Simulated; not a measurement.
# P16La16, a composed functional: a self-consistent calculation at fixed positions

Program: an electronic-structure code (development build), plane waves with its own PAW datasets. The cell is a slab in vacuum. It was generated, and needn't be a real material.

## Input

Lengths are in Å, energies in eV and positions fractional. Keys for the starting density, mixing and convergence are left out.

```yaml
crystal:
  lattice:
    - [8.34945, 0.0, 0.0]
    - [0.159785, 3.98723, 0.0]
    - [0.0, 0.0, 40.53091157]
  atoms:
    - { symbol: P, position: [0.031334, 0.177048, 0.31809663] }
    - { symbol: P, position: [0.045862, 0.176754, 0.47026434] }
    - { symbol: P, position: [0.044154, 0.0593, 0.62790487] }
    - { symbol: P, position: [0.063571, 0.017089, 0.78837946] }
    - { symbol: P, position: [0.477523, 0.736092, 0.23367638] }
    - { symbol: P, position: [0.515893, 0.68793, 0.39757596] }
    - { symbol: P, position: [0.475458, 0.648951, 0.55148982] }
    - { symbol: P, position: [0.468234, 0.534282, 0.70294776] }
    - { symbol: P, position: [0.527143, 0.190349, 0.21387699] }
    - { symbol: P, position: [0.530177, 0.258133, 0.36423455] }
    - { symbol: P, position: [0.528029, 0.131134, 0.51629422] }
    - { symbol: P, position: [0.56132, 0.03552, 0.66933292] }
    - { symbol: P, position: [0.021838, 0.757557, 0.2875951] }
    - { symbol: P, position: [0.988376, 0.626226, 0.43849122] }
    - { symbol: P, position: [0.003158, 0.617131, 0.59907469] }
    - { symbol: P, position: [0.009736, 0.485896, 0.74792131] }
    - { symbol: La, position: [0.191872, 0.24469, 0.24672721] }
    - { symbol: La, position: [0.193517, 0.172351, 0.39703574] }
    - { symbol: La, position: [0.206209, 0.142433, 0.55192864] }
    - { symbol: La, position: [0.185788, 0.030941, 0.70381876] }
    - { symbol: La, position: [0.357232, 0.691354, 0.31871248] }
    - { symbol: La, position: [0.321365, 0.635994, 0.47231966] }
    - { symbol: La, position: [0.319405, 0.615707, 0.63286656] }
    - { symbol: La, position: [0.33043, 0.504983, 0.79028352] }
    - { symbol: La, position: [0.664955, 0.15864, 0.28338556] }
    - { symbol: La, position: [0.662524, 0.2189, 0.43772827] }
    - { symbol: La, position: [0.67965, 0.060273, 0.59155819] }
    - { symbol: La, position: [0.689829, 0.020017, 0.74613859] }
    - { symbol: La, position: [0.841826, 0.794231, 0.20971648] }
    - { symbol: La, position: [0.834208, 0.711331, 0.35894042] }
    - { symbol: La, position: [0.858225, 0.608978, 0.51662084] }
    - { symbol: La, position: [0.819767, 0.568957, 0.66821342] }
kpoints:
  mp_grid: { grid: [2, 5, 1], shift: [0.5, 0.5, 0.0] }
magnetization:
  spin_polarized: false
scf:
  occupations: { method: fermi_dirac }
  lower_state_search: "off"
hamiltonian:
  pseudopotentials: { kind: paw }
  xc: { exchange: slater, correlation: pbe }
efield:
  axis: 3
  dipole_correction: true
  amplitude: 0.059
basis:
  ecutwfc: 420
```

## Result

- Free energy: -107575.1194 eV per cell, -3361.7225 eV per atom (its zero depends on the PAW datasets)
- Energy extrapolated to zero smearing: -107574.6950 eV per cell
- Valence electrons: 256
- k-points at the start of the run: 5
- Spin: not polarised

Electrons near each atom are the smooth valence density's integral over a sphere (radii in Å: P 1.39, La 1.40). The spheres may overlap, only waves up to 11 Å⁻¹ are summed, and the values aren't ionic charges.

| Atom | Electrons |
|---|---|
| P 1 | 4.61 |
| P 2 | 4.52 |
| P 3 | 4.63 |
| P 4 | 4.19 |
| P 5 | 4.75 |
| P 6 | 4.64 |
| P 7 | 4.43 |
| P 8 | 4.35 |
| P 9 | 4.76 |
| P 10 | 4.57 |
| P 11 | 4.35 |
| P 12 | 4.43 |
| P 13 | 4.66 |
| P 14 | 4.47 |
| P 15 | 4.58 |
| P 16 | 4.26 |
| La 17 | 8.23 |
| La 18 | 8.18 |
| La 19 | 8.21 |
| La 20 | 8.20 |
| La 21 | 8.22 |
| La 22 | 8.22 |
| La 23 | 8.25 |
| La 24 | 8.15 |
| La 25 | 8.20 |
| La 26 | 8.23 |
| La 27 | 8.17 |
| La 28 | 8.11 |
| La 29 | 8.15 |
| La 30 | 8.18 |
| La 31 | 8.15 |
| La 32 | 8.23 |

Long-wave Fourier components of the smooth valence density, as its integral over the cell times exp(-iG·r), in electrons:

| h k l | d, Å | Re | Im |
|---|---|---|---|
| 0 0 1 | 40.531 | -122 | -4.27 |
| 0 0 2 | 20.265 | -44.5 | -1.37 |
| 0 0 3 | 13.510 | 20.7 | 3.99 |
| 0 0 4 | 10.133 | 28.7 | 3.35 |
| 1 0 0 | 8.343 | -3.14 | -6.19 |
| 1 0 1 | 8.171 | 9.82 | 5.01 |
| 1 0 -1 | 8.171 | -6.87 | -0.15 |
| 0 0 5 | 8.106 | 7.08 | -6.11 |
| 1 0 2 | 7.715 | 6.64 | -1.04 |
| 1 0 -2 | 7.715 | -4.78 | 2.02 |
| 1 0 3 | 7.098 | -3.93 | 2.39 |
| 1 0 -3 | 7.098 | 1.99 | 3.20 |
| 0 0 6 | 6.755 | -13.3 | -0.39 |
| 1 0 4 | 6.441 | -9.37 | -3.58 |

This state isn't known to be the ground state.
